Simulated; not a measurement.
# Y2Ru4Ge4, r2SCAN: a self-consistent calculation at fixed positions

Program: an electronic-structure code (development build), plane waves with its own PAW datasets. The cell is strained, with displaced atoms. It was generated, and needn't be a real material.

## Input

Lengths are in Å, energies in eV and positions fractional. Keys for the starting density, mixing and convergence are left out.

```yaml
crystal:
  lattice:
    - [-2.052271, 2.216118, 4.864504]
    - [4.182385, 0.000672, 0.033145]
    - [2.053616, 6.208781, -4.675129]
  atoms:
    - { symbol: "Y", position: [0.985726, 0.97256, 0.007736] }
    - { symbol: "Y", position: [0.535523, 0.948776, 0.508632] }
    - { symbol: Ru, position: [0.093195, 0.300655, 0.612615] }
    - { symbol: Ru, position: [0.634258, 0.254255, 0.148455] }
    - { symbol: Ru, position: [0.379084, 0.781885, 0.870839] }
    - { symbol: Ru, position: [0.827475, 0.64404, 0.410927] }
    - { symbol: Ge, position: [0.076352, 0.325161, 0.342213] }
    - { symbol: Ge, position: [0.596883, 0.320199, 0.827065] }
    - { symbol: Ge, position: [0.389887, 0.576895, 0.212857] }
    - { symbol: Ge, position: [0.977106, 0.667128, 0.678377] }
kpoints:
  mp_grid: { grid: [4, 5, 3], shift: [0.5, 0.5, 0.5] }
magnetization:
  spin_polarized: false
scf:
  occupations: { method: methfessel_paxton, width: 0.2358 }
  lower_state_search: "off"
hamiltonian:
  pseudopotentials: { kind: paw }
  xc: r2scan
basis:
  ecutwfc: 500
```

## Result

- Free energy: -48494.9100 eV per cell, -4849.4910 eV per atom (its zero depends on the PAW datasets)
- Energy extrapolated to zero smearing: -48494.9122 eV per cell
- Valence electrons: 142
- k-points at the start of the run: 30
- Spin: not polarised

Electrons near each atom are the smooth valence density's integral over a sphere (radii in Å: Y 1.40, Ru 1.40, Ge 1.40). The spheres may overlap, only waves up to 11 Å⁻¹ are summed, and the values aren't ionic charges.

| Atom | Electrons |
|---|---|
| Y 1 | 8.80 |
| Y 2 | 8.96 |
| Ru 3 | 15.97 |
| Ru 4 | 15.26 |
| Ru 5 | 15.44 |
| Ru 6 | 15.82 |
| Ge 7 | 13.94 |
| Ge 8 | 13.55 |
| Ge 9 | 13.54 |
| Ge 10 | 14.48 |

Long-wave Fourier components of the smooth valence density, as its integral over the cell times exp(-iG·r), in electrons:

| h k l | d, Å | Re | Im |
|---|---|---|---|
| 0 0 1 | 7.593 | -8.50 | 0.34 |
| 1 0 0 | 5.230 | 2.40 | 3.21 |
| 1 0 -1 | 4.830 | -32.9 | -7.29 |
| 1 0 1 | 3.924 | -21.1 | 3.02 |
| 0 1 0 | 3.860 | -20.8 | -3.93 |
| 1 -1 -1 | 3.816 | -17.1 | 2.68 |
| 0 0 2 | 3.796 | -10.9 | 3.61 |
| 0 1 1 | 3.700 | 2.50 | 6.30 |
| 1 -1 0 | 3.681 | -10.7 | 2.26 |
| 1 0 -2 | 3.453 | 9.69 | 15.2 |
| 0 1 -1 | 3.229 | 17.9 | -8.78 |
| 1 -1 -2 | 3.190 | 3.68 | 1.06 |
| 1 -1 1 | 2.967 | 9.38 | -16.0 |
| 0 1 2 | 2.966 | 10.9 | 4.88 |

This state isn't known to be the ground state.
